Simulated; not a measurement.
# Lu4Si4Mg4, a composed functional: a self-consistent calculation at fixed positions

Program: an electronic-structure code (development build), plane waves with its own PAW datasets. The cell is a known structure type with other elements put in, then strained and with its atoms displaced. It was generated, and needn't be a real material.

## Input

Lengths are in Å, energies in eV and positions fractional. Keys for the starting density, mixing and convergence are left out.

```yaml
crystal:
  lattice:
    - [7.4196, 0.005383, 0.011459]
    - [0.00319, 4.422065, -0.004693]
    - [0.012769, -0.008825, 8.218135]
  atoms:
    - { symbol: Lu, position: [0.99968, 0.267839, 0.683162] }
    - { symbol: Lu, position: [0.486272, 0.72035, 0.137186] }
    - { symbol: Lu, position: [0.559567, 0.211714, 0.841792] }
    - { symbol: Lu, position: [0.001198, 0.783299, 0.324359] }
    - { symbol: Si, position: [0.314383, 0.245634, 0.361265] }
    - { symbol: Si, position: [0.223595, 0.74039, 0.862179] }
    - { symbol: Si, position: [0.757156, 0.243972, 0.14493] }
    - { symbol: Si, position: [0.724097, 0.732954, 0.599813] }
    - { symbol: Mg, position: [0.154395, 0.194585, 0.059826] }
    - { symbol: Mg, position: [0.318088, 0.75224, 0.54842] }
    - { symbol: Mg, position: [0.612882, 0.28559, 0.433369] }
    - { symbol: Mg, position: [0.805596, 0.755441, 0.953653] }
kpoints:
  mp_grid: { grid: [3, 4, 3], shift: [0.0, 0.0, 0.5] }
magnetization:
  spin_polarized: false
scf:
  occupations: { method: methfessel_paxton, width: 0.0831 }
  lower_state_search: "off"
hamiltonian:
  pseudopotentials: { kind: paw }
  xc: { exchange: { b88: 0.82, rpbe: 0.18 }, correlation: lda }
basis:
  ecutwfc: 420
```

## Result

- Free energy: -69751.4347 eV per cell, -5812.6196 eV per atom (its zero depends on the PAW datasets)
- Energy extrapolated to zero smearing: -69751.4352 eV per cell
- Valence electrons: 156
- k-points at the start of the run: 19
- Spin: not polarised

Electrons near each atom are the smooth valence density's integral over a sphere (radii in Å: Lu 1.40, Si 1.40, Mg 1.40). The spheres may overlap, only waves up to 11 Å⁻¹ are summed, and the values aren't ionic charges.

| Atom | Electrons |
|---|---|
| Lu 1 | 22.77 |
| Lu 2 | 22.91 |
| Lu 3 | 22.87 |
| Lu 4 | 22.79 |
| Si 5 | 3.41 |
| Si 6 | 3.26 |
| Si 7 | 3.36 |
| Si 8 | 3.28 |
| Mg 9 | 8.99 |
| Mg 10 | 9.02 |
| Mg 11 | 9.23 |
| Mg 12 | 9.09 |

Long-wave Fourier components of the smooth valence density, as its integral over the cell times exp(-iG·r), in electrons:

| h k l | d, Å | Re | Im |
|---|---|---|---|
| 0 0 1 | 8.218 | 7.49 | -0.12 |
| 1 0 0 | 7.420 | -1.99 | 5.31 |
| 1 0 1 | 5.516 | -33.5 | 7.57 |
| 1 0 -1 | 5.499 | -17.7 | 4.66 |
| 0 1 0 | 4.422 | 4.22 | 0.68 |
| 0 0 2 | 4.109 | -12.1 | 0.22 |
| 0 1 -1 | 3.898 | -45.2 | 0.85 |
| 0 1 1 | 3.891 | 52.5 | 1.92 |
| 1 1 0 | 3.801 | 11.6 | -1.30 |
| 1 -1 0 | 3.796 | -3.47 | -1.31 |
| 2 0 0 | 3.710 | 51.7 | -13.8 |
| 1 0 2 | 3.599 | -32.1 | -3.44 |
| 1 0 -2 | 3.590 | 1.99 | -2.18 |
| 1 -1 1 | 3.451 | 4.83 | -9.44 |

This state isn't known to be the ground state.
